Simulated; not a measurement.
# Pt4Hg2Br4, a composed functional: a self-consistent calculation at fixed positions

Program: an electronic-structure code (development build), plane waves with its own PAW datasets. The cell is a known structure type with other elements put in, at an estimated volume, with no exact symmetry. It was generated, and needn't be a real material.

## Input

Lengths are in Å, energies in eV and positions fractional. Keys for the starting density, mixing and convergence are left out.

```yaml
crystal:
  lattice:
    - [4.17434658, 0.01300155, -0.02543212]
    - [0.0257657, 8.18107638, -0.01019368]
    - [-2.04165082, -0.01424471, 6.42599169]
  atoms:
    - { symbol: Pt, position: [0.568891, 0.142051, 0.361356] }
    - { symbol: Pt, position: [0.337991, 0.642865, 0.061928] }
    - { symbol: Pt, position: [0.384603, 0.851621, 0.571341] }
    - { symbol: Pt, position: [0.592584, 0.339015, 0.899796] }
    - { symbol: Hg, position: [0.970521, 0.970642, 0.002221] }
    - { symbol: Hg, position: [0.997776, 0.490709, 0.515576] }
    - { symbol: Br, position: [0.204924, 0.396385, 0.258651] }
    - { symbol: Br, position: [0.805743, 0.835702, 0.271643] }
    - { symbol: Br, position: [0.85313, 0.628233, 0.817268] }
    - { symbol: Br, position: [0.180346, 0.126395, 0.75615] }
kpoints:
  mp_grid: { grid: [5, 3, 3], shift: [0.0, 0.5, 0.0] }
magnetization:
  spin_polarized: false
scf:
  occupations: { method: gaussian, width: 0.2045 }
  lower_state_search: "off"
hamiltonian:
  pseudopotentials: { kind: paw }
  xc: { exchange: { pbe: 0.27, b88: 0.73 }, correlation: lyp }
basis:
  ecutwfc: 420
```

## Result

- Free energy: -88969.8843 eV per cell, -8896.9884 eV per atom (its zero depends on the PAW datasets)
- Energy extrapolated to zero smearing: -88969.8446 eV per cell
- Valence electrons: 140
- k-points at the start of the run: 23
- Spin: not polarised

Electrons near each atom are the smooth valence density's integral over a sphere (radii in Å: Pt 1.40, Hg 1.40, Br 1.40). The spheres may overlap, only waves up to 11 Å⁻¹ are summed, and the values aren't ionic charges.

| Atom | Electrons |
|---|---|
| Pt 1 | 16.75 |
| Pt 2 | 17.18 |
| Pt 3 | 16.77 |
| Pt 4 | 16.83 |
| Hg 5 | 18.68 |
| Hg 6 | 18.71 |
| Br 7 | 6.35 |
| Br 8 | 6.25 |
| Br 9 | 6.49 |
| Br 10 | 6.20 |

Long-wave Fourier components of the smooth valence density, as its integral over the cell times exp(-iG·r), in electrons:

| h k l | d, Å | Re | Im |
|---|---|---|---|
| 0 1 0 | 8.181 | -0.74 | 3.17 |
| 0 0 1 | 6.413 | 4.54 | -0.87 |
| 0 1 -1 | 5.053 | 2.93 | 6.69 |
| 0 1 1 | 5.041 | 1.78 | -2.36 |
| 0 2 0 | 4.090 | 12.3 | 5.32 |
| 1 0 0 | 3.971 | -3.92 | -5.01 |
| 1 0 -1 | 3.968 | 1.85 | -0.49 |
| 1 1 -1 | 3.580 | 26.8 | 10.5 |
| 1 1 0 | 3.579 | 11.0 | 11.7 |
| 1 -1 0 | 3.565 | -19.2 | -3.80 |
| 1 -1 -1 | 3.561 | 27.2 | -2.62 |
| 0 2 -1 | 3.453 | 9.74 | -3.77 |
| 0 2 1 | 3.445 | -15.0 | -3.72 |
| 0 0 2 | 3.207 | 31.7 | 6.04 |

This state isn't known to be the ground state.
